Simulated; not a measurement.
# Li8Pb3, a composed functional: a self-consistent calculation at fixed positions

Program: an electronic-structure code (development build), plane waves with its own PAW datasets. The cell is strained, with displaced atoms. It was generated, and needn't be a real material.

## Input

Lengths are in Å, energies in eV and positions fractional. Keys for the starting density, mixing and convergence are left out.

```yaml
crystal:
  lattice:
    - [-0.062656, 4.930015, 0.235044]
    - [4.365002, -2.519274, -0.115197]
    - [2.882617, -0.564003, -10.677193]
  atoms:
    - { symbol: Li, position: [0.090418, 0.343457, 0.44273] }
    - { symbol: Li, position: [0.905779, 0.676879, 0.554945] }
    - { symbol: Li, position: [0.061815, 0.22966, 0.735283] }
    - { symbol: Li, position: [0.928013, 0.795453, 0.289267] }
    - { symbol: Pb, position: [0.490796, 0.882202, 0.653918] }
    - { symbol: Pb, position: [0.512735, 0.049445, 0.346876] }
    - { symbol: Pb, position: [0.966834, 0.979794, 0.008101] }
    - { symbol: Li, position: [0.236271, 0.532568, 0.176409] }
    - { symbol: Li, position: [0.790926, 0.452111, 0.835358] }
    - { symbol: Li, position: [0.321177, 0.660224, 0.918953] }
    - { symbol: Li, position: [0.658343, 0.239014, 0.077151] }
kpoints:
  mp_grid: { grid: [4, 4, 2], shift: [0.5, 0.5, 0.5] }
magnetization:
  spin_polarized: false
scf:
  occupations: { method: cold, width: 0.2843 }
  lower_state_search: "off"
hamiltonian:
  pseudopotentials: { kind: paw }
  xc: { exchange: pbe, correlation: pbe }
basis:
  ecutwfc: 420
```

## Result

- Free energy: -37359.2080 eV per cell, -3396.2916 eV per atom (its zero depends on the PAW datasets)
- Energy extrapolated to zero smearing: -37359.2200 eV per cell
- Valence electrons: 66
- k-points at the start of the run: 16
- Spin: not polarised

Electrons near each atom are the smooth valence density's integral over a sphere (radii in Å: Li 1.40, Pb 1.40). The spheres may overlap, only waves up to 11 Å⁻¹ are summed, and the values aren't ionic charges.

| Atom | Electrons |
|---|---|
| Li 1 | 2.59 |
| Li 2 | 2.57 |
| Li 3 | 2.71 |
| Li 4 | 2.70 |
| Pb 5 | 12.08 |
| Pb 6 | 12.09 |
| Pb 7 | 12.10 |
| Li 8 | 2.48 |
| Li 9 | 2.53 |
| Li 10 | 2.65 |
| Li 11 | 2.66 |

Long-wave Fourier components of the smooth valence density, as its integral over the cell times exp(-iG·r), in electrons:

| h k l | d, Å | Re | Im |
|---|---|---|---|
| 0 0 1 | 10.642 | -0.42 | -0.64 |
| 0 0 2 | 5.321 | 2.52 | -0.08 |
| 0 1 1 | 4.292 | -6.81 | -4.75 |
| 1 -1 -1 | 4.261 | 22.7 | -1.30 |
| 1 0 0 | 4.237 | -3.74 | 2.26 |
| 1 -1 0 | 4.234 | -9.57 | 6.18 |
| 0 1 0 | 4.184 | 20.1 | 4.44 |
| 1 0 1 | 4.003 | 15.1 | 1.64 |
| 1 0 -1 | 3.874 | 14.3 | 1.68 |
| 0 1 2 | 3.803 | 10.3 | -0.07 |
| 1 -1 -2 | 3.726 | 5.30 | 1.27 |
| 1 -1 1 | 3.672 | 7.72 | 0.17 |
| 0 1 -1 | 3.590 | 4.58 | 1.13 |
| 0 0 3 | 3.547 | 22.1 | -1.51 |

This state isn't known to be the ground state.
